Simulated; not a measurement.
# Pb4Zn2W4, PBE: a self-consistent calculation at fixed positions

Program: an electronic-structure code (development build), plane waves with its own PAW datasets. The cell is a known structure type with other elements put in, at an estimated volume. It was generated, and needn't be a real material.

## Input

Lengths are in Å, energies in eV and positions fractional. Keys for the starting density, mixing and convergence are left out.

```yaml
crystal:
  lattice:
    - [4.11744, 0.0, 0.0]
    - [2.05872, -7.847647, 0.0]
    - [0.0, 0.0, -7.195491]
  atoms:
    - { symbol: Pb, position: [0.70535, 0.5893, 0.53265] }
    - { symbol: Pb, position: [0.29465, 0.4107, 0.03265] }
    - { symbol: Pb, position: [0.53542, 0.92916, 0.20223] }
    - { symbol: Pb, position: [0.46458, 0.07084, 0.70223] }
    - { symbol: Zn, position: [0.90593, 0.18814, 0.35003] }
    - { symbol: Zn, position: [0.09407, 0.81186, 0.85003] }
    - { symbol: W, position: [0.93936, 0.12128, 0.9999] }
    - { symbol: W, position: [0.06064, 0.87872, 0.4999] }
    - { symbol: W, position: [0.66727, 0.66546, 0.9285] }
    - { symbol: W, position: [0.33273, 0.33454, 0.4285] }
kpoints:
  mp_grid: { grid: [5, 3, 3], shift: [0.0, 0.0, 0.0] }
magnetization:
  spin_polarized: false
scf:
  occupations: { method: fermi_dirac }
  lower_state_search: "off"
hamiltonian:
  pseudopotentials: { kind: paw }
  xc: pbe
basis:
  ecutwfc: 420
```

## Result

- Free energy: -95787.0769 eV per cell, -9578.7077 eV per atom (its zero depends on the PAW datasets)
- Energy extrapolated to zero smearing: -95786.8060 eV per cell
- Valence electrons: 136
- k-points at the start of the run: 16
- Spin: not polarised

Electrons near each atom are the smooth valence density's integral over a sphere (radii in Å: Pb 1.40, Zn 1.40, W 1.40). The spheres may overlap, only waves up to 11 Å⁻¹ are summed, and the values aren't ionic charges.

| Atom | Electrons |
|---|---|
| Pb 1 | 12.09 |
| Pb 2 | 12.09 |
| Pb 3 | 12.18 |
| Pb 4 | 12.18 |
| Zn 5 | 11.76 |
| Zn 6 | 11.76 |
| W 7 | 12.22 |
| W 8 | 12.22 |
| W 9 | 12.28 |
| W 10 | 12.28 |

Long-wave Fourier components of the smooth valence density, as its integral over the cell times exp(-iG·r), in electrons:

| h k l | d, Å | Re | Im |
|---|---|---|---|
| 0 1 0 | 7.848 | 15.4 | 0.00 |
| 0 1 1 | 5.304 | -17.4 | 4.63 |
| 0 1 -1 | 5.304 | 17.4 | 4.63 |
| 1 0 0 | 3.983 | 0.34 | 0.00 |
| 1 1 0 | 3.983 | 0.34 | 0.00 |
| 0 2 0 | 3.924 | -1.90 | 0.00 |
| 0 0 2 | 3.598 | 24.2 | 14.2 |
| 1 0 1 | 3.485 | 2.04 | -1.48 |
| 1 0 -1 | 3.485 | -2.04 | -1.48 |
| 1 1 1 | 3.485 | -2.04 | 1.48 |
| 1 1 -1 | 3.485 | 2.04 | 1.48 |
| 0 2 1 | 3.445 | 11.9 | -3.52 |
| 0 2 -1 | 3.445 | -11.9 | -3.52 |
| 0 1 2 | 3.270 | -20.2 | -2.83 |

This state isn't known to be the ground state.
